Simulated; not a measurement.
# H8O4F4, r2SCAN: a self-consistent calculation at fixed positions

Program: an electronic-structure code (development build), plane waves with its own PAW datasets. The cell is a known structure type with other elements put in, at an estimated volume, with no exact symmetry. It was generated, and needn't be a real material.

## Input

Lengths are in Å, energies in eV and positions fractional. Keys for the starting density, mixing and convergence are left out.

```yaml
crystal:
  lattice:
    - [9.41106765, -0.26371376, 0.09187135]
    - [-0.08025066, 2.76466031, -0.04967432]
    - [0.04236559, -0.07527354, 4.19569631]
  atoms:
    - { symbol: H, position: [0.138919, 0.746367, 0.536919] }
    - { symbol: H, position: [0.362817, 0.25057, 0.026186] }
    - { symbol: H, position: [0.638066, 0.741164, 0.964339] }
    - { symbol: H, position: [0.861171, 0.260099, 0.465656] }
    - { symbol: O, position: [0.450085, 0.758297, 0.78808] }
    - { symbol: O, position: [0.052793, 0.240287, 0.288714] }
    - { symbol: O, position: [0.947727, 0.739621, 0.714532] }
    - { symbol: O, position: [0.552366, 0.251515, 0.21755] }
    - { symbol: H, position: [0.939699, 0.744374, 0.898343] }
    - { symbol: H, position: [0.560841, 0.236334, 0.405095] }
    - { symbol: H, position: [0.433959, 0.749357, 0.596464] }
    - { symbol: H, position: [0.063386, 0.251257, 0.097474] }
    - { symbol: F, position: [0.204924, 0.25061, 0.779007] }
    - { symbol: F, position: [0.295712, 0.759781, 0.279586] }
    - { symbol: F, position: [0.702887, 0.247497, 0.733886] }
    - { symbol: F, position: [0.796438, 0.749498, 0.226232] }
kpoints:
  mp_grid: { grid: [2, 6, 4], shift: [0.5, 0.5, 0.5] }
magnetization:
  spin_polarized: false
scf:
  occupations: { method: cold, width: 0.1685 }
  lower_state_search: "off"
hamiltonian:
  pseudopotentials: { kind: paw }
  xc: r2scan
basis:
  ecutwfc: 500
```

## Result

- Free energy: -5612.7245 eV per cell, -350.7953 eV per atom (its zero depends on the PAW datasets)
- Energy extrapolated to zero smearing: -5612.7310 eV per cell
- Valence electrons: 60
- k-points at the start of the run: 24
- Spin: not polarised

Electrons near each atom are the smooth valence density's integral over a sphere (radii in Å: H 0.66, O 0.95, F 0.96). The spheres may overlap, only waves up to 11 Å⁻¹ are summed, and the values aren't ionic charges.

| Atom | Electrons |
|---|---|
| H 1 | 0.27 |
| H 2 | 0.27 |
| H 3 | 0.27 |
| H 4 | 0.27 |
| O 5 | 5.74 |
| O 6 | 5.74 |
| O 7 | 5.79 |
| O 8 | 5.76 |
| H 9 | 1.72 |
| H 10 | 1.62 |
| H 11 | 1.53 |
| H 12 | 1.57 |
| F 13 | 6.56 |
| F 14 | 6.55 |
| F 15 | 6.56 |
| F 16 | 6.55 |

Long-wave Fourier components of the smooth valence density, as its integral over the cell times exp(-iG·r), in electrons:

| h k l | d, Å | Re | Im |
|---|---|---|---|
| 1 0 0 | 9.398 | -0.09 | -0.01 |
| 2 0 0 | 4.699 | -2.90 | -0.14 |
| 0 0 1 | 4.193 | 0.14 | 0.10 |
| 1 0 1 | 3.856 | -2.81 | 0.21 |
| 1 0 -1 | 3.803 | -2.65 | 0.36 |
| 2 0 1 | 3.158 | 0.52 | -0.16 |
| 3 0 0 | 3.133 | -0.09 | 0.30 |
| 2 0 -1 | 3.101 | -1.05 | -0.29 |
| 0 1 0 | 2.760 | 0.49 | 0.00 |
| 1 -1 0 | 2.690 | -0.27 | -0.59 |
| 1 1 0 | 2.609 | -0.42 | -0.37 |
| 3 0 1 | 2.532 | -3.02 | 0.02 |
| 3 0 -1 | 2.488 | -2.64 | -0.39 |
| 2 -1 0 | 2.441 | 19.5 | -0.16 |

This state isn't known to be the ground state.
